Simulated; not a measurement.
# YSb, a composed functional: a self-consistent calculation at fixed positions

Program: an electronic-structure code (development build), plane waves with its own PAW datasets. The cell is a known structure type with other elements put in, then strained and with its atoms displaced. It was generated, and needn't be a real material.

## Input

Lengths are in Å, energies in eV and positions fractional. Keys for the starting density, mixing and convergence are left out.

```yaml
crystal:
  lattice:
    - [0.014576, 3.052293, 3.269519]
    - [3.087341, 0.045355, 3.23874]
    - [3.096591, 3.030764, 0.036105]
  atoms:
    - { symbol: "Y", position: [0.043205, 0.995413, 0.968576] }
    - { symbol: Sb, position: [0.518541, 0.527748, 0.572075] }
kpoints:
  mp_grid: { grid: [3, 3, 3], shift: [0, 0, 0] }
magnetization:
  spin_polarized: false
scf:
  occupations: { method: fermi_dirac }
hamiltonian:
  pseudopotentials: { kind: paw }
  xc: { preset: r2scan0, exx: 0.184 }
basis:
  ecutwfc: 500
```

## Result

The hybrid ran on the mesh above. Its free energy and density were then corrected to a 5×5×5 mesh, by adding the change that an r2SCAN run showed between the two meshes.

- Free energy: -10360.6768 eV per cell, -5180.3384 eV per atom (its zero depends on the PAW datasets)
- Valence electrons: 26
- k-points at the start of the run: 14
- Spin: not polarised

Electrons near each atom are the smooth valence density's integral over a sphere (radii in Å: Y 1.40, Sb 1.40). The spheres may overlap, only waves up to 11 Å⁻¹ are summed, and the values aren't ionic charges.

| Atom | Electrons |
|---|---|
| Y 1 | 8.84 |
| Sb 2 | 13.43 |

Long-wave Fourier components of the smooth valence density, as its integral over the cell times exp(-iG·r), in electrons:

| h k l | d, Å | Re | Im |
|---|---|---|---|
| 1 1 1 | 3.627 | -1.34 | 6.78 |
| 1 0 0 | 3.604 | -4.24 | -0.48 |
| 0 0 1 | 3.572 | -3.14 | 5.74 |
| 0 1 0 | 3.557 | -3.90 | 1.96 |
| 1 1 0 | 3.236 | 14.6 | -4.10 |
| 0 1 1 | 3.085 | 12.5 | -4.19 |
| 1 0 1 | 3.018 | 12.7 | -5.23 |
| 1 2 1 | 2.234 | 7.50 | -5.32 |
| 2 1 1 | 2.231 | 7.62 | -6.10 |
| 1 0 -1 | 2.231 | 9.33 | 0.62 |
| 0 1 -1 | 2.184 | 9.51 | 1.21 |
| 1 1 2 | 2.166 | 5.57 | -5.43 |
| 1 -1 0 | 2.149 | 9.32 | -0.59 |
| 2 2 1 | 1.944 | -0.16 | 4.06 |

This state isn't known to be the ground state.
